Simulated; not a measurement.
# H6MoNa, PBEsol: a self-consistent calculation at fixed positions

Program: an electronic-structure code (development build), plane waves with its own PAW datasets. The cell is a known structure type with other elements put in, at an estimated volume. It was generated, and needn't be a real material.

## Input

Lengths are in Å, energies in eV and positions fractional. Keys for the starting density, mixing and convergence are left out.

```yaml
crystal:
  lattice:
    - [0.0, 3.78338643, 3.78338643]
    - [3.78338643, 0.0, 3.78338643]
    - [3.78338643, 3.78338643, 0.0]
  atoms:
    - { symbol: H, position: [0.788, 0.212, 0.212] }
    - { symbol: H, position: [0.212, 0.788, 0.212] }
    - { symbol: H, position: [0.212, 0.788, 0.788] }
    - { symbol: H, position: [0.788, 0.212, 0.788] }
    - { symbol: H, position: [0.212, 0.212, 0.788] }
    - { symbol: H, position: [0.788, 0.788, 0.212] }
    - { symbol: Mo, position: [0.0, 0.0, 0.0] }
    - { symbol: Na, position: [0.5, 0.5, 0.5] }
kpoints:
  mp_grid: { grid: [4, 4, 4], shift: [0.0, 0.0, 0.0] }
magnetization:
  spin_polarized: false
scf:
  occupations: { method: methfessel_paxton, width: 0.0101 }
  lower_state_search: "off"
hamiltonian:
  pseudopotentials: { kind: paw }
  xc: pbesol
basis:
  ecutwfc: 420
```

## Result

- Free energy: -6458.0041 eV per cell, -807.2505 eV per atom (its zero depends on the PAW datasets)
- Energy extrapolated to zero smearing: -6458.0039 eV per cell
- Valence electrons: 29
- k-points at the start of the run: 8
- Spin: not polarised

Electrons near each atom are the smooth valence density's integral over a sphere (radii in Å: H 0.66, Mo 1.40, Na 1.40). The spheres may overlap, only waves up to 11 Å⁻¹ are summed, and the values aren't ionic charges.

| Atom | Electrons |
|---|---|
| H 1 | 0.74 |
| H 2 | 0.74 |
| H 3 | 0.74 |
| H 4 | 0.74 |
| H 5 | 0.74 |
| H 6 | 0.74 |
| Mo 7 | 13.10 |
| Na 8 | 8.28 |

Long-wave Fourier components of the smooth valence density, as its integral over the cell times exp(-iG·r), in electrons:

| h k l | d, Å | Re | Im |
|---|---|---|---|
| 0 1 0 | 4.369 | 3.80 | 0.00 |
| 1 0 0 | 4.369 | 3.80 | 0.00 |
| 1 1 1 | 4.369 | 3.80 | 0.00 |
| 0 0 1 | 4.369 | 3.80 | 0.00 |
| 1 1 0 | 3.783 | 18.1 | 0.00 |
| 0 1 1 | 3.783 | 18.1 | 0.00 |
| 1 0 1 | 3.783 | 18.1 | 0.00 |
| 1 -1 0 | 2.675 | 11.9 | 0.00 |
| 0 1 -1 | 2.675 | 11.9 | 0.00 |
| 1 0 -1 | 2.675 | 11.9 | 0.00 |
| 1 2 1 | 2.675 | 11.9 | 0.00 |
| 2 1 1 | 2.675 | 11.9 | 0.00 |
| 1 1 2 | 2.675 | 11.9 | 0.00 |
| 0 2 1 | 2.281 | -0.60 | 0.00 |

This state isn't known to be the ground state.
